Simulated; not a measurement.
# Sc2Sb2, PBE: a self-consistent calculation at fixed positions

Program: an electronic-structure code (development build), plane waves with its own PAW datasets. The cell is strained, with displaced atoms. It was generated, and needn't be a real material.

## Input

Lengths are in Å, energies in eV and positions fractional. Keys for the starting density, mixing and convergence are left out.

```yaml
crystal:
  lattice:
    - [-2.951907, -0.008833, 2.934559]
    - [2.952377, 0.004894, 2.935028]
    - [0.013728, 5.904443, -0.003939]
  atoms:
    - { symbol: Sc, position: [0.017207, 0.011837, 0.518804] }
    - { symbol: Sc, position: [0.518685, 0.553057, 0.013772] }
    - { symbol: Sb, position: [0.999266, 0.982487, 0.987628] }
    - { symbol: Sb, position: [0.493152, 0.465994, 0.519097] }
kpoints:
  mp_grid: { grid: [4, 4, 3], shift: [0.0, 0.5, 0.0] }
magnetization:
  spin_polarized: false
scf:
  occupations: { method: fermi_dirac }
  lower_state_search: "off"
hamiltonian:
  pseudopotentials: { kind: paw }
  xc: pbe
basis:
  ecutwfc: 420
```

## Result

- Free energy: -17243.9266 eV per cell, -4310.9816 eV per atom (its zero depends on the PAW datasets)
- Energy extrapolated to zero smearing: -17243.9154 eV per cell
- Valence electrons: 52
- k-points at the start of the run: 24
- Spin: not polarised

Electrons near each atom are the smooth valence density's integral over a sphere (radii in Å: Sc 1.40, Sb 1.40). The spheres may overlap, only waves up to 11 Å⁻¹ are summed, and the values aren't ionic charges.

| Atom | Electrons |
|---|---|
| Sc 1 | 9.51 |
| Sc 2 | 9.50 |
| Sb 3 | 13.34 |
| Sb 4 | 13.31 |

Long-wave Fourier components of the smooth valence density, as the integral over the cell of the density times exp(-iG·r), in electrons:

| h k l | d, Å | Re | Im |
|---|---|---|---|
| 0 0 1 | 5.904 | 0.08 | 2.84 |
| 0 1 0 | 4.163 | 0.61 | 0.87 |
| 1 0 0 | 4.162 | 0.02 | -0.36 |
| 1 0 -1 | 3.409 | 5.71 | 1.03 |
| 0 1 1 | 3.406 | 6.36 | 7.00 |
| 0 1 -1 | 3.399 | 5.51 | 4.98 |
| 1 0 1 | 3.395 | 6.11 | 3.04 |
| 0 0 2 | 2.952 | 29.3 | -3.25 |
| 1 -1 0 | 2.952 | 29.6 | -1.30 |
| 1 1 0 | 2.935 | 28.6 | -0.57 |
| 1 -1 -1 | 2.645 | -0.35 | 0.12 |
| 1 -1 1 | 2.636 | 0.35 | 3.65 |
| 1 1 -1 | 2.630 | 0.19 | -4.26 |
| 1 1 1 | 2.627 | -0.60 | -0.73 |

This state isn't known to be the ground state.
